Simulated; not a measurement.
# Zr8Se4, PBE: a self-consistent calculation at fixed positions

Program: an electronic-structure code (development build), plane waves with its own PAW datasets. The cell is a known structure type with other elements put in, at an estimated volume. It was generated, and needn't be a real material.

## Input

Lengths are in Å, energies in eV and positions fractional. Keys for the starting density, mixing and convergence are left out.

```yaml
crystal:
  lattice:
    - [6.178676, 0.0, 0.0]
    - [0.0, 6.688938, 0.0]
    - [-0.938367, 0.0, 6.308874]
  atoms:
    - { symbol: Zr, position: [0.401, 0.109, 0.216] }
    - { symbol: Zr, position: [0.599, 0.609, 0.284] }
    - { symbol: Zr, position: [0.599, 0.891, 0.784] }
    - { symbol: Zr, position: [0.401, 0.391, 0.716] }
    - { symbol: Se, position: [0.214, 0.447, 0.305] }
    - { symbol: Se, position: [0.786, 0.947, 0.195] }
    - { symbol: Se, position: [0.786, 0.553, 0.695] }
    - { symbol: Se, position: [0.214, 0.053, 0.805] }
    - { symbol: Zr, position: [0.923, 0.27, 0.005] }
    - { symbol: Zr, position: [0.077, 0.77, 0.495] }
    - { symbol: Zr, position: [0.077, 0.73, 0.995] }
    - { symbol: Zr, position: [0.923, 0.23, 0.505] }
kpoints:
  mp_grid: { grid: [3, 3, 3], shift: [0.5, 0.0, 0.5] }
magnetization:
  spin_polarized: false
scf:
  occupations: { method: fermi_dirac, width: 0.0194 }
  lower_state_search: "off"
hamiltonian:
  pseudopotentials: { kind: paw }
  xc: pbe
basis:
  ecutwfc: 420
```

## Result

- Free energy: -55355.2253 eV per cell, -4612.9354 eV per atom (its zero depends on the PAW datasets)
- Energy extrapolated to zero smearing: -55355.2174 eV per cell
- Valence electrons: 160
- k-points at the start of the run: 10
- Spin: not polarised

Electrons near each atom are the smooth valence density's integral over a sphere (radii in Å: Zr 1.40, Se 1.40). The spheres may overlap, only waves up to 11 Å⁻¹ are summed, and the values aren't ionic charges.

| Atom | Electrons |
|---|---|
| Zr 1 | 10.02 |
| Zr 2 | 10.02 |
| Zr 3 | 10.02 |
| Zr 4 | 10.02 |
| Se 5 | 15.44 |
| Se 6 | 15.44 |
| Se 7 | 15.44 |
| Se 8 | 15.44 |
| Zr 9 | 10.12 |
| Zr 10 | 10.12 |
| Zr 11 | 10.12 |
| Zr 12 | 10.12 |

Long-wave Fourier components of the smooth valence density, as its integral over the cell times exp(-iG·r), in electrons:

| h k l | d, Å | Re | Im |
|---|---|---|---|
| 1 0 0 | 6.111 | 15.7 | 0.00 |
| 0 1 1 | 4.590 | 18.3 | 0.00 |
| 0 1 -1 | 4.590 | 18.3 | 0.00 |
| 1 1 0 | 4.512 | -13.5 | 0.00 |
| 1 -1 0 | 4.512 | 13.5 | 0.00 |
| 1 1 -1 | 3.874 | -33.5 | 0.00 |
| 1 -1 -1 | 3.874 | -33.5 | 0.00 |
| 1 1 1 | 3.495 | 25.3 | 0.00 |
| 1 -1 1 | 3.495 | 25.3 | 0.00 |
| 0 2 0 | 3.345 | 15.7 | 0.00 |
| 0 0 2 | 3.154 | -32.3 | 0.00 |
| 2 0 0 | 3.056 | -18.0 | 0.00 |
| 1 0 -2 | 2.988 | 8.82 | 0.00 |
| 0 2 1 | 2.955 | 3.33 | 0.00 |

This state isn't known to be the ground state.
